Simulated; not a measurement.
# CdCrF6, r2SCAN: a self-consistent calculation at fixed positions

Program: an electronic-structure code (development build), plane waves with its own PAW datasets. The cell matches entry 1525283 of the Crystallography Open Database, at 0.966 times its volume per atom.

## Input

Lengths are in Å, energies in eV and positions fractional. Keys for the starting density, mixing and convergence are left out.

```yaml
crystal:
  lattice:
    - [2.54007911, 1.46651517, 4.63704784]
    - [-2.54007911, 1.46651517, 4.63704784]
    - [0.0, -2.93303034, 4.63704784]
  atoms:
    - { symbol: Cd, position: [0.5, 0.5, 0.5] }
    - { symbol: Cr, position: [0.0, 0.0, 0.0] }
    - { symbol: F, position: [0.22, 0.63, 0.925] }
    - { symbol: F, position: [0.925, 0.22, 0.63] }
    - { symbol: F, position: [0.63, 0.925, 0.22] }
    - { symbol: F, position: [0.78, 0.37, 0.075] }
    - { symbol: F, position: [0.075, 0.78, 0.37] }
    - { symbol: F, position: [0.37, 0.075, 0.78] }
kpoints:
  mp_grid: { grid: [4, 4, 4], shift: [0.0, 0.0, 0.0] }
magnetization:
  spin_polarized: true
scf:
  occupations: { method: fermi_dirac, width: 0.016 }
hamiltonian:
  pseudopotentials: { kind: paw }
  xc: r2scan
basis:
  ecutwfc: 500
```

## Result

- Free energy: -16513.2651 eV per cell, -2064.1581 eV per atom (its zero depends on the PAW datasets)
- Energy extrapolated to zero smearing: -16513.2651 eV per cell
- Valence electrons: 76
- k-points at the start of the run: 36 (the crystal's symmetry wasn't imposed)
- Spin: collinear
- Total spin moment of the cell: about 2.0 μB

Electrons near each atom are the smooth valence density's integral over a sphere (radii in Å: Cd 1.40, Cr 1.40, F 0.96). The spheres may overlap, only waves up to 11 Å⁻¹ are summed, and the values aren't ionic charges. The spin moments are the program's own, from other spheres that don't overlap.

| Atom | Electrons | Spin moment, μB |
|---|---|---|
| Cd 1 | 18.61 | 0.00 |
| Cr 2 | 15.16 | 1.62 |
| F 3 | 6.75 | 0.01 |
| F 4 | 6.75 | 0.01 |
| F 5 | 6.75 | 0.01 |
| F 6 | 6.75 | 0.01 |
| F 7 | 6.75 | 0.01 |
| F 8 | 6.75 | 0.01 |

Long-wave Fourier components of the smooth valence density, as its integral over the cell times exp(-iG·r), in electrons:

| h k l | d, Å | Re | Im |
|---|---|---|---|
| 1 1 1 | 4.637 | 0.77 | 0.00 |
| 0 1 0 | 4.195 | -0.20 | 0.00 |
| 1 0 0 | 4.195 | -0.20 | 0.00 |
| 0 0 1 | 4.195 | -0.20 | 0.00 |
| 0 1 1 | 3.718 | 28.3 | 0.00 |
| 1 0 1 | 3.718 | 28.3 | 0.00 |
| 1 1 0 | 3.718 | 28.3 | 0.00 |
| 1 2 1 | 2.728 | 19.7 | 0.00 |
| 2 1 1 | 2.728 | 19.7 | 0.00 |
| 1 1 2 | 2.728 | 19.7 | 0.00 |
| 1 -1 0 | 2.540 | 6.18 | 0.00 |
| 0 1 -1 | 2.540 | 6.18 | 0.00 |
| 1 0 -1 | 2.540 | 6.18 | 0.00 |
| 1 2 2 | 2.352 | -6.46 | 0.00 |

This state isn't known to be the ground state.
